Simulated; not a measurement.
# Bi2K2F12, a composed functional: a self-consistent calculation at fixed positions

Program: an electronic-structure code (development build), plane waves with its own PAW datasets. The cell matches entry 1537394 of the Crystallography Open Database, at 0.994 times its volume per atom.

## Input

Lengths are in Å, energies in eV and positions fractional. Keys for the starting density, mixing and convergence are left out.

```yaml
crystal:
  lattice:
    - [5.236602, 0.0, 0.0]
    - [0.0, 5.236602, 0.0]
    - [0.0, 0.0, 10.048129]
  atoms:
    - { symbol: Bi, position: [0.0, 0.0, 0.25] }
    - { symbol: Bi, position: [0.0, 0.0, 0.75] }
    - { symbol: K, position: [0.5, 0.5, 0.0] }
    - { symbol: K, position: [0.5, 0.5, 0.5] }
    - { symbol: F, position: [0.29, 0.71, 0.25] }
    - { symbol: F, position: [0.71, 0.71, 0.75] }
    - { symbol: F, position: [0.71, 0.29, 0.25] }
    - { symbol: F, position: [0.29, 0.29, 0.75] }
    - { symbol: F, position: [0.28, 0.13, 0.11] }
    - { symbol: F, position: [0.13, 0.72, 0.89] }
    - { symbol: F, position: [0.72, 0.87, 0.11] }
    - { symbol: F, position: [0.87, 0.28, 0.89] }
    - { symbol: F, position: [0.72, 0.13, 0.61] }
    - { symbol: F, position: [0.87, 0.72, 0.39] }
    - { symbol: F, position: [0.28, 0.87, 0.61] }
    - { symbol: F, position: [0.13, 0.28, 0.39] }
kpoints:
  mp_grid: { grid: [4, 4, 2], shift: [0.5, 0.5, 0.5] }
magnetization:
  spin_polarized: false
scf:
  occupations: { method: fermi_dirac }
  lower_state_search: "off"
hamiltonian:
  pseudopotentials: { kind: paw }
  xc:
    exchange: { pbe: { weight: 1.0, kappa: 0.592, mu: 0.117 } }
    correlation: { pbe: { weight: 1.0, beta: 0.0818 } }
basis:
  ecutwfc: 420
```

## Result

- Free energy: -36979.4609 eV per cell, -2311.2163 eV per atom (its zero depends on the PAW datasets)
- Energy extrapolated to zero smearing: -36979.4586 eV per cell
- Valence electrons: 132
- k-points at the start of the run: 3
- Spin: not polarised

Electrons near each atom are the smooth valence density's integral over a sphere (radii in Å: Bi 1.40, K 1.40, F 0.96). The spheres may overlap, only waves up to 11 Å⁻¹ are summed, and the values aren't ionic charges.

| Atom | Electrons |
|---|---|
| Bi 1 | 12.69 |
| Bi 2 | 12.69 |
| K 3 | 7.86 |
| K 4 | 7.86 |
| F 5 | 6.59 |
| F 6 | 6.59 |
| F 7 | 6.59 |
| F 8 | 6.59 |
| F 9 | 6.60 |
| F 10 | 6.60 |
| F 11 | 6.60 |
| F 12 | 6.60 |
| F 13 | 6.60 |
| F 14 | 6.60 |
| F 15 | 6.60 |
| F 16 | 6.60 |

Long-wave Fourier components of the smooth valence density, as its integral over the cell times exp(-iG·r), in electrons:

| h k l | d, Å | Re | Im |
|---|---|---|---|
| 0 1 0 | 5.237 | 15.0 | 0.00 |
| 1 0 0 | 5.237 | 15.0 | 0.00 |
| 0 0 2 | 5.024 | -24.5 | 0.00 |
| 1 1 0 | 3.703 | 25.7 | 0.00 |
| 1 -1 0 | 3.703 | 25.7 | 0.00 |
| 0 1 2 | 3.625 | -21.8 | -20.4 |
| 0 1 -2 | 3.625 | -21.8 | 20.4 |
| 1 0 2 | 3.625 | -21.8 | 20.4 |
| 1 0 -2 | 3.625 | -21.8 | -20.4 |
| 1 1 1 | 3.474 | 0.00 | -0.58 |
| 1 1 -1 | 3.474 | 0.00 | 0.58 |
| 1 -1 1 | 3.474 | 0.00 | 0.58 |
| 1 -1 -1 | 3.474 | 0.00 | -0.58 |
| 1 1 2 | 2.981 | -7.48 | 0.00 |

This state isn't known to be the ground state.
